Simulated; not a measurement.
# Bi4Cu4S8, a composed functional: a self-consistent calculation at fixed positions

Program: an electronic-structure code (development build), plane waves with its own PAW datasets. The cell is strained, with displaced atoms. It was generated, and needn't be a real material.

## Input

Lengths are in Å, energies in eV and positions fractional. Keys for the starting density, mixing and convergence are left out.

```yaml
crystal:
  lattice:
    - [6.39534, -0.033753, -0.02534]
    - [-0.021437, 4.018872, 0.031747]
    - [-0.060039, 0.118434, 14.861062]
  atoms:
    - { symbol: Bi, position: [0.242553, 0.212923, 0.064321] }
    - { symbol: Bi, position: [0.315946, 0.750662, 0.562578] }
    - { symbol: Bi, position: [0.712282, 0.248075, 0.431851] }
    - { symbol: Bi, position: [0.769248, 0.717393, 0.914459] }
    - { symbol: Cu, position: [0.269848, 0.285495, 0.826256] }
    - { symbol: Cu, position: [0.246425, 0.740487, 0.317102] }
    - { symbol: Cu, position: [0.762903, 0.263373, 0.692202] }
    - { symbol: Cu, position: [0.746229, 0.767403, 0.171414] }
    - { symbol: S, position: [0.884062, 0.241754, 0.822768] }
    - { symbol: S, position: [0.606533, 0.758788, 0.322766] }
    - { symbol: S, position: [0.331075, 0.233127, 0.69187] }
    - { symbol: S, position: [0.126006, 0.722377, 0.168983] }
    - { symbol: S, position: [0.629633, 0.225752, 0.10002] }
    - { symbol: S, position: [0.882954, 0.787353, 0.598438] }
    - { symbol: S, position: [0.121659, 0.232719, 0.410901] }
    - { symbol: S, position: [0.355194, 0.745944, 0.899652] }
kpoints:
  mp_grid: { grid: [3, 5, 2], shift: [0.0, 0.5, 0.5] }
magnetization:
  spin_polarized: false
scf:
  occupations: { method: fermi_dirac }
  lower_state_search: "off"
hamiltonian:
  pseudopotentials: { kind: paw }
  xc: { exchange: pbe, correlation: pbe }
basis:
  ecutwfc: 420
```

## Result

- Free energy: -83305.9443 eV per cell, -5206.6215 eV per atom (its zero depends on the PAW datasets)
- Energy extrapolated to zero smearing: -83305.9168 eV per cell
- Valence electrons: 184
- k-points at the start of the run: 15
- Spin: not polarised

Electrons near each atom are the smooth valence density's integral over a sphere (radii in Å: Bi 1.40, Cu 1.40, S 1.32). The spheres may overlap, only waves up to 11 Å⁻¹ are summed, and the values aren't ionic charges.

| Atom | Electrons |
|---|---|
| Bi 1 | 12.73 |
| Bi 2 | 12.57 |
| Bi 3 | 12.68 |
| Bi 4 | 12.75 |
| Cu 5 | 18.86 |
| Cu 6 | 18.41 |
| Cu 7 | 18.49 |
| Cu 8 | 18.46 |
| S 9 | 5.57 |
| S 10 | 5.34 |
| S 11 | 5.40 |
| S 12 | 5.35 |
| S 13 | 5.33 |
| S 14 | 5.16 |
| S 15 | 5.21 |
| S 16 | 5.33 |

Long-wave Fourier components of the smooth valence density, as the integral over the cell of the density times exp(-iG·r), in electrons:

| h k l | d, Å | Re | Im |
|---|---|---|---|
| 0 0 1 | 14.859 | 2.87 | 2.44 |
| 0 0 2 | 7.430 | -18.5 | 3.89 |
| 1 0 0 | 6.395 | -4.97 | -1.18 |
| 1 0 -1 | 5.891 | 3.50 | -1.30 |
| 1 0 1 | 5.857 | -0.17 | 1.02 |
| 0 0 3 | 4.953 | -7.97 | -5.22 |
| 1 0 -2 | 4.866 | -23.5 | -1.60 |
| 1 0 2 | 4.828 | 17.7 | -4.17 |
| 0 1 0 | 4.018 | -1.75 | 0.32 |
| 1 0 -3 | 3.931 | -7.31 | -3.57 |
| 1 0 3 | 3.901 | 5.27 | -5.23 |
| 0 1 1 | 3.894 | 45.0 | -7.37 |
| 0 1 -1 | 3.864 | -46.5 | 5.06 |
| 0 0 4 | 3.715 | -32.0 | -1.51 |

This state isn't known to be the ground state.
